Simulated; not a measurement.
# As, r2SCAN: a self-consistent calculation at fixed positions

Program: an electronic-structure code (development build), plane waves with its own PAW datasets. The system is an isolated atom, molecule or cluster in a periodic box.

## Input

Lengths are in Å, energies in eV and positions fractional. Keys for the starting density, mixing and convergence are left out.

```yaml
crystal:
  lattice:
    - [10.652207, 0.0, 0.0]
    - [0.0, 10.618932, 0.0]
    - [0.0, 0.0, 11.276775]
  atoms:
    - { symbol: As, position: [0.5, 0.5, 0.5], spin: 3.0 }
kpoints:
  mp_grid: { grid: [1, 1, 1], shift: [0.0, 0.0, 0.0] }
magnetization:
  spin_polarized: true
scf:
  occupations: { method: fermi_dirac }
hamiltonian:
  pseudopotentials: { kind: paw }
  xc: r2scan
basis:
  ecutwfc: 500
```

## Result

- Free energy: -4861.7105 eV per cell, -4861.7105 eV per atom (its zero depends on the PAW datasets)
- Energy extrapolated to zero smearing: -4861.7105 eV per cell
- Valence electrons: 15
- k-points at the start of the run: 1
- Spin: collinear
- Total spin moment of the cell: about 3.0 μB

Electrons near each atom are the smooth valence density's integral over a sphere (radii in Å: As 1.40). The spheres may overlap, only waves up to 11 Å⁻¹ are summed, and the values aren't ionic charges. The spin moments are the program's own, from other spheres that don't overlap.

| Atom | Electrons | Spin moment, μB |
|---|---|---|
| As 1 | 13.48 | 3.00 |

Long-wave Fourier components of the smooth valence density, as its integral over the cell times exp(-iG·r), in electrons:

| h k l | d, Å | Re | Im |
|---|---|---|---|
| 0 0 1 | 11.277 | -14.5 | 0.00 |
| 1 0 0 | 10.652 | -14.4 | 0.00 |
| 0 1 0 | 10.619 | -14.4 | 0.00 |
| 1 0 1 | 7.744 | 13.9 | 0.00 |
| 1 0 -1 | 7.744 | 13.9 | 0.00 |
| 0 1 1 | 7.731 | 13.9 | 0.00 |
| 0 1 -1 | 7.731 | 13.9 | 0.00 |
| 1 1 0 | 7.521 | 13.9 | 0.00 |
| 1 -1 0 | 7.521 | 13.9 | 0.00 |
| 1 1 1 | 6.257 | -13.4 | 0.00 |
| 1 1 -1 | 6.257 | -13.4 | 0.00 |
| 1 -1 1 | 6.257 | -13.4 | 0.00 |
| 1 -1 -1 | 6.257 | -13.4 | 0.00 |
| 0 0 2 | 5.638 | 13.1 | 0.00 |

This state isn't known to be the ground state.
